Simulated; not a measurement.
# TiRe2Bi2Ag2Eu2, r2SCAN: a self-consistent calculation at fixed positions

Program: an electronic-structure code (development build), plane waves with its own PAW datasets. The cell is a stack of two films. It was generated, and needn't be a real material.

## Input

Lengths are in Å, energies in eV and positions fractional. Keys for the starting density, mixing and convergence are left out.

```yaml
crystal:
  lattice:
    - [4.179863, -0.031445, -0.100643]
    - [-2.117164, 3.685057, 0.043164]
    - [-0.331622, -0.027232, 14.472841]
  atoms:
    - { symbol: Ti, position: [0.046056, 0.179524, 0.075012] }
    - { symbol: Re, position: [0.681263, 0.521746, 0.117609] }
    - { symbol: Re, position: [0.389873, 0.816785, 0.042749] }
    - { symbol: Bi, position: [0.410521, 0.551348, 0.285402] }
    - { symbol: Bi, position: [0.745884, 0.17741, 0.672612] }
    - { symbol: Ag, position: [0.465338, 0.574105, 0.677421] }
    - { symbol: Ag, position: [0.793947, 0.223107, 0.28685] }
    - { symbol: Eu, position: [0.096694, 0.863388, 0.872937] }
    - { symbol: Eu, position: [0.11703, 0.87904, 0.480367] }
kpoints:
  mp_grid: { grid: [5, 5, 2], shift: [0.5, 0.0, 0.5] }
magnetization:
  spin_polarized: false
scf:
  occupations: { method: fermi_dirac, width: 0.0185 }
  lower_state_search: standard
hamiltonian:
  pseudopotentials: { kind: paw }
  xc: r2scan
basis:
  ecutwfc: 500
```

## Result

- Free energy: -81833.9321 eV per cell, -9092.6591 eV per atom (its zero depends on the PAW datasets)
- Energy extrapolated to zero smearing: -81833.9194 eV per cell
- Valence electrons: 144
- k-points at the start of the run: 25
- Spin: not polarised

Electrons near each atom are the smooth valence density's integral over a sphere (radii in Å: Ti 1.40, Re 1.40, Bi 1.40, Ag 1.40, Eu 1.40). The spheres may overlap, only waves up to 11 Å⁻¹ are summed, and the values aren't ionic charges.

| Atom | Electrons |
|---|---|
| Ti 1 | 11.77 |
| Re 2 | 14.05 |
| Re 3 | 14.10 |
| Bi 4 | 13.41 |
| Bi 5 | 13.37 |
| Ag 6 | 18.69 |
| Ag 7 | 18.73 |
| Eu 8 | 14.72 |
| Eu 9 | 14.63 |

Long-wave Fourier components of the smooth valence density, as its integral over the cell times exp(-iG·r), in electrons:

| h k l | d, Å | Re | Im |
|---|---|---|---|
| 0 0 1 | 14.461 | 7.98 | -12.0 |
| 0 0 2 | 7.230 | -12.5 | -21.7 |
| 0 0 3 | 4.820 | 25.4 | -6.50 |
| 0 1 0 | 3.669 | -1.92 | 5.86 |
| 1 -1 0 | 3.653 | -0.41 | 6.63 |
| 0 0 4 | 3.615 | -1.37 | -9.84 |
| 1 0 0 | 3.606 | -4.64 | 1.48 |
| 1 -1 -1 | 3.575 | -5.27 | -7.69 |
| 0 1 -1 | 3.560 | 16.2 | -1.70 |
| 0 1 1 | 3.553 | -12.1 | 11.6 |
| 1 0 -1 | 3.535 | -7.46 | -1.70 |
| 1 -1 1 | 3.510 | 7.43 | 4.08 |
| 1 0 1 | 3.464 | 11.6 | -5.74 |
| 1 -1 -2 | 3.313 | -15.0 | -13.7 |

This state isn't known to be the ground state.
